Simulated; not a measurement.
# ZnBa2N2, r2SCAN: a self-consistent calculation at fixed positions

Program: an electronic-structure code (development build), plane waves with its own PAW datasets. The cell is a known structure type with other elements put in, then strained and with its atoms displaced. It was generated, and needn't be a real material.

## Input

Lengths are in Å, energies in eV and positions fractional. Keys for the starting density, mixing and convergence are left out.

```yaml
crystal:
  lattice:
    - [-0.006269, 3.889444, -0.00321]
    - [3.880432, -0.006269, -0.002863]
    - [1.942137, 1.947256, -6.867632]
  atoms:
    - { symbol: Zn, position: [0.004424, 0.989867, 0.99433] }
    - { symbol: Ba, position: [0.335017, 0.338443, 0.326586] }
    - { symbol: Ba, position: [0.659221, 0.66774, 0.676845] }
    - { symbol: "N", position: [0.159101, 0.153156, 0.705501] }
    - { symbol: "N", position: [0.860584, 0.846927, 0.292897] }
kpoints:
  mp_grid: { grid: [5, 5, 3], shift: [0.5, 0.5, 0.0] }
magnetization:
  spin_polarized: false
scf:
  occupations: { method: fermi_dirac, width: 0.092 }
  lower_state_search: "off"
hamiltonian:
  pseudopotentials: { kind: paw }
  xc: r2scan
basis:
  ecutwfc: 500
```

## Result

- Free energy: -16026.2679 eV per cell, -3205.2536 eV per atom (its zero depends on the PAW datasets)
- Energy extrapolated to zero smearing: -16026.2623 eV per cell
- Valence electrons: 42
- k-points at the start of the run: 38
- Spin: not polarised

Electrons near each atom are the smooth valence density's integral over a sphere (radii in Å: Zn 1.40, Ba 1.40, N 1.02). The spheres may overlap, only waves up to 11 Å⁻¹ are summed, and the values aren't ionic charges.

| Atom | Electrons |
|---|---|
| Zn 1 | 11.41 |
| Ba 2 | 7.50 |
| Ba 3 | 7.48 |
| N 4 | 4.75 |
| N 5 | 4.72 |

Long-wave Fourier components of the smooth valence density, as the integral over the cell of the density times exp(-iG·r), in electrons:

| h k l | d, Å | Re | Im |
|---|---|---|---|
| 0 0 1 | 6.865 | 1.19 | 0.44 |
| 1 0 1 | 3.744 | 9.42 | -0.25 |
| 1 0 0 | 3.740 | 9.18 | -0.66 |
| 0 1 1 | 3.736 | 9.41 | 1.11 |
| 0 1 0 | 3.733 | 9.15 | 0.68 |
| 0 0 2 | 3.432 | -3.17 | 0.68 |
| 1 0 2 | 2.966 | 8.65 | 0.67 |
| 0 1 2 | 2.962 | 8.61 | 0.79 |
| 1 0 -1 | 2.961 | 8.55 | 0.10 |
| 0 1 -1 | 2.958 | 8.49 | 0.21 |
| 1 -1 0 | 2.752 | 20.2 | -0.93 |
| 1 1 1 | 2.743 | 20.1 | 0.14 |
| 1 -1 1 | 2.554 | 3.56 | -0.37 |
| 1 -1 -1 | 2.554 | 3.93 | -0.98 |

This state isn't known to be the ground state.
